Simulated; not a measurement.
# Cr6N10, a composed functional: a self-consistent calculation at fixed positions

Program: an electronic-structure code (development build), plane waves with its own PAW datasets. The cell is a known structure type with other elements put in, then strained and with its atoms displaced. It was generated, and needn't be a real material.

## Input

Lengths are in Å, energies in eV and positions fractional. Keys for the starting density, mixing and convergence are left out.

```yaml
crystal:
  lattice:
    - [2.745453, 0.023476, -0.005365]
    - [1.343714, -3.388591, -0.045111]
    - [0.027362, -0.175099, -13.904343]
  atoms:
    - { symbol: Cr, position: [0.308897, 0.407651, 0.898553] }
    - { symbol: Cr, position: [0.719353, 0.571155, 0.396456] }
    - { symbol: Cr, position: [0.690348, 0.58784, 0.102637] }
    - { symbol: Cr, position: [0.293878, 0.41381, 0.604634] }
    - { symbol: Cr, position: [0.010674, 0.993736, 0.752637] }
    - { symbol: Cr, position: [0.001666, 0.01152, 0.249828] }
    - { symbol: "N", position: [0.096032, 0.804622, 0.491917] }
    - { symbol: "N", position: [0.90334, 0.212567, 0.98793] }
    - { symbol: "N", position: [0.91096, 0.185995, 0.510352] }
    - { symbol: "N", position: [0.084897, 0.812146, 0.009408] }
    - { symbol: "N", position: [0.584746, 0.849831, 0.858718] }
    - { symbol: "N", position: [0.422297, 0.157185, 0.355101] }
    - { symbol: "N", position: [0.435211, 0.145029, 0.144182] }
    - { symbol: "N", position: [0.573968, 0.848679, 0.647043] }
    - { symbol: "N", position: [0.288219, 0.391577, 0.75117] }
    - { symbol: "N", position: [0.711217, 0.57977, 0.248892] }
kpoints:
  mp_grid: { grid: [7, 5, 2], shift: [0.0, 0.5, 0.5] }
magnetization:
  spin_polarized: false
scf:
  occupations: { method: fermi_dirac }
  lower_state_search: "off"
hamiltonian:
  pseudopotentials: { kind: paw }
  xc: { exchange: pbe, correlation: vwn5 }
basis:
  ecutwfc: 420
```

## Result

- Free energy: -24323.2111 eV per cell, -1520.2007 eV per atom (its zero depends on the PAW datasets)
- Energy extrapolated to zero smearing: -24323.0605 eV per cell
- Valence electrons: 134
- k-points at the start of the run: 35
- Spin: not polarised

Electrons near each atom are the smooth valence density's integral over a sphere (radii in Å: Cr 1.40, N 1.02). The spheres may overlap, only waves up to 11 Å⁻¹ are summed, and the values aren't ionic charges.

| Atom | Electrons |
|---|---|
| Cr 1 | 14.46 |
| Cr 2 | 14.24 |
| Cr 3 | 14.32 |
| Cr 4 | 14.26 |
| Cr 5 | 14.59 |
| Cr 6 | 14.51 |
| N 7 | 5.32 |
| N 8 | 5.28 |
| N 9 | 5.33 |
| N 10 | 5.21 |
| N 11 | 4.94 |
| N 12 | 4.93 |
| N 13 | 4.94 |
| N 14 | 4.92 |
| N 15 | 5.07 |
| N 16 | 5.04 |

Long-wave Fourier components of the smooth valence density, as its integral over the cell times exp(-iG·r), in electrons:

| h k l | d, Å | Re | Im |
|---|---|---|---|
| 0 0 1 | 13.901 | 0.68 | 0.12 |
| 0 0 2 | 6.950 | -7.04 | 0.39 |
| 0 0 3 | 4.634 | 0.22 | 0.45 |
| 0 0 4 | 3.475 | -5.87 | 0.32 |
| 0 1 0 | 3.399 | -7.36 | -2.06 |
| 0 1 1 | 3.321 | 7.01 | 1.13 |
| 0 1 -1 | 3.283 | -6.22 | -0.41 |
| 0 1 2 | 3.084 | -18.4 | 0.36 |
| 0 1 -2 | 3.024 | -20.9 | 0.69 |
| 0 0 5 | 2.780 | 0.18 | 0.49 |
| 0 1 3 | 2.774 | 10.6 | -0.38 |
| 0 1 -3 | 2.708 | -13.6 | -0.81 |
| 1 0 0 | 2.561 | 4.40 | -0.16 |
| 1 1 0 | 2.530 | 5.66 | -1.05 |

This state isn't known to be the ground state.
